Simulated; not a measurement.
# Cs2InAgCl6, PBE: a self-consistent calculation at fixed positions

Program: an electronic-structure code (development build), plane waves with its own PAW datasets. The cell matches entry 1546186 of the Crystallography Open Database, at 1.032 times its volume per atom.

## Input

Lengths are in Å, energies in eV and positions fractional. Keys for the starting density, mixing and convergence are left out.

```yaml
crystal:
  lattice:
    - [0.0, 5.290578, 5.290578]
    - [5.290578, 0.0, 5.290578]
    - [5.290578, 5.290578, 0.0]
  atoms:
    - { symbol: Cs, position: [0.25, 0.25, 0.25] }
    - { symbol: Cs, position: [0.75, 0.75, 0.75] }
    - { symbol: In, position: [0.0, 0.0, 0.0] }
    - { symbol: Ag, position: [0.5, 0.5, 0.5] }
    - { symbol: Cl, position: [0.76021, 0.23979, 0.23979] }
    - { symbol: Cl, position: [0.23979, 0.76021, 0.23979] }
    - { symbol: Cl, position: [0.23979, 0.76021, 0.76021] }
    - { symbol: Cl, position: [0.76021, 0.23979, 0.76021] }
    - { symbol: Cl, position: [0.23979, 0.23979, 0.76021] }
    - { symbol: Cl, position: [0.76021, 0.76021, 0.23979] }
kpoints:
  mp_grid: { grid: [3, 3, 3], shift: [0.0, 0.0, 0.0] }
magnetization:
  spin_polarized: false
scf:
  occupations: { method: tetrahedron }
  lower_state_search: "off"
hamiltonian:
  pseudopotentials: { kind: paw }
  xc: pbe
basis:
  ecutwfc: 420
```

## Result

- Free energy: -31020.8250 eV per cell, -3102.0825 eV per atom (its zero depends on the PAW datasets)
- Valence electrons: 92
- k-points at the start of the run: 4
- Spin: not polarised

Electrons near each atom are the smooth valence density's integral over a sphere (radii in Å: Cs 1.40, In 1.40, Ag 1.40, Cl 1.28). The spheres may overlap, only waves up to 11 Å⁻¹ are summed, and the values aren't ionic charges.

| Atom | Electrons |
|---|---|
| Cs 1 | 6.67 |
| Cs 2 | 6.67 |
| In 3 | 11.37 |
| Ag 4 | 17.83 |
| Cl 5 | 6.22 |
| Cl 6 | 6.22 |
| Cl 7 | 6.22 |
| Cl 8 | 6.22 |
| Cl 9 | 6.22 |
| Cl 10 | 6.22 |

Long-wave Fourier components of the smooth valence density, as its integral over the cell times exp(-iG·r), in electrons:

| h k l | d, Å | Re | Im |
|---|---|---|---|
| 0 0 1 | 6.109 | -3.70 | 0.00 |
| 0 1 0 | 6.109 | -3.70 | 0.00 |
| 1 0 0 | 6.109 | -3.70 | 0.00 |
| 1 1 1 | 6.109 | -3.70 | 0.00 |
| 0 1 1 | 5.291 | 26.1 | 0.00 |
| 1 0 1 | 5.291 | 26.1 | 0.00 |
| 1 1 0 | 5.291 | 26.1 | 0.00 |
| 0 1 -1 | 3.741 | 22.7 | 0.00 |
| 1 0 -1 | 3.741 | 22.7 | 0.00 |
| 1 1 2 | 3.741 | 22.7 | 0.00 |
| 1 2 1 | 3.741 | 22.7 | 0.00 |
| 1 -1 0 | 3.741 | 22.7 | 0.00 |
| 2 1 1 | 3.741 | 22.7 | 0.00 |
| 0 1 2 | 3.190 | -5.84 | 0.00 |

This state isn't known to be the ground state.
